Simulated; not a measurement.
# Zn2Tl2, PBE: a self-consistent calculation at fixed positions

Program: an electronic-structure code (development build), plane waves with its own PAW datasets. The cell is a known structure type with other elements put in, then strained and with its atoms displaced. It was generated, and needn't be a real material.

## Input

Lengths are in Å, energies in eV and positions fractional. Keys for the starting density, mixing and convergence are left out.

```yaml
crystal:
  lattice:
    - [3.284049, -0.009281, 0.00286]
    - [-1.650062, 2.853979, -0.00557]
    - [-1.636089, 0.940022, 9.863109]
  atoms:
    - { symbol: Zn, position: [0.350139, 0.647357, 0.109296] }
    - { symbol: Zn, position: [0.610868, 0.415131, 0.876681] }
    - { symbol: Tl, position: [0.909031, 0.206304, 0.633657] }
    - { symbol: Tl, position: [0.187526, 0.961532, 0.345115] }
kpoints:
  mp_grid: { grid: [6, 6, 2], shift: [0.0, 0.5, 0.0] }
magnetization:
  spin_polarized: false
scf:
  occupations: { method: fermi_dirac }
  lower_state_search: "off"
hamiltonian:
  pseudopotentials: { kind: paw }
  xc: pbe
basis:
  ecutwfc: 420
```

## Result

- Free energy: -29525.5346 eV per cell, -7381.3836 eV per atom (its zero depends on the PAW datasets)
- Energy extrapolated to zero smearing: -29525.5105 eV per cell
- Valence electrons: 50
- k-points at the start of the run: 36
- Spin: not polarised

Electrons near each atom are the smooth valence density's integral over a sphere (radii in Å: Zn 1.40, Tl 1.40). The spheres may overlap, only waves up to 11 Å⁻¹ are summed, and the values aren't ionic charges.

| Atom | Electrons |
|---|---|
| Zn 1 | 10.98 |
| Zn 2 | 10.96 |
| Tl 3 | 11.31 |
| Tl 4 | 11.32 |

Long-wave Fourier components of the smooth valence density, as its integral over the cell times exp(-iG·r), in electrons:

| h k l | d, Å | Re | Im |
|---|---|---|---|
| 0 0 1 | 9.866 | 2.21 | -0.24 |
| 0 0 2 | 4.933 | -2.50 | -0.44 |
| 0 0 3 | 3.289 | 3.34 | 1.39 |
| 1 -1 -1 | 2.838 | 0.41 | -1.19 |
| 0 1 0 | 2.837 | -3.87 | -2.32 |
| 1 0 0 | 2.825 | -3.14 | -3.83 |
| 1 -1 0 | 2.802 | -0.57 | -0.09 |
| 0 1 1 | 2.796 | -0.56 | -0.33 |
| 1 0 -1 | 2.788 | 2.14 | -0.98 |
| 0 1 -1 | 2.662 | -25.0 | 10.4 |
| 1 -1 -2 | 2.659 | -26.4 | -4.58 |
| 1 0 1 | 2.650 | -26.9 | 0.20 |
| 1 -1 1 | 2.573 | 1.70 | 1.30 |
| 0 1 2 | 2.564 | -0.07 | 2.75 |

This state isn't known to be the ground state.
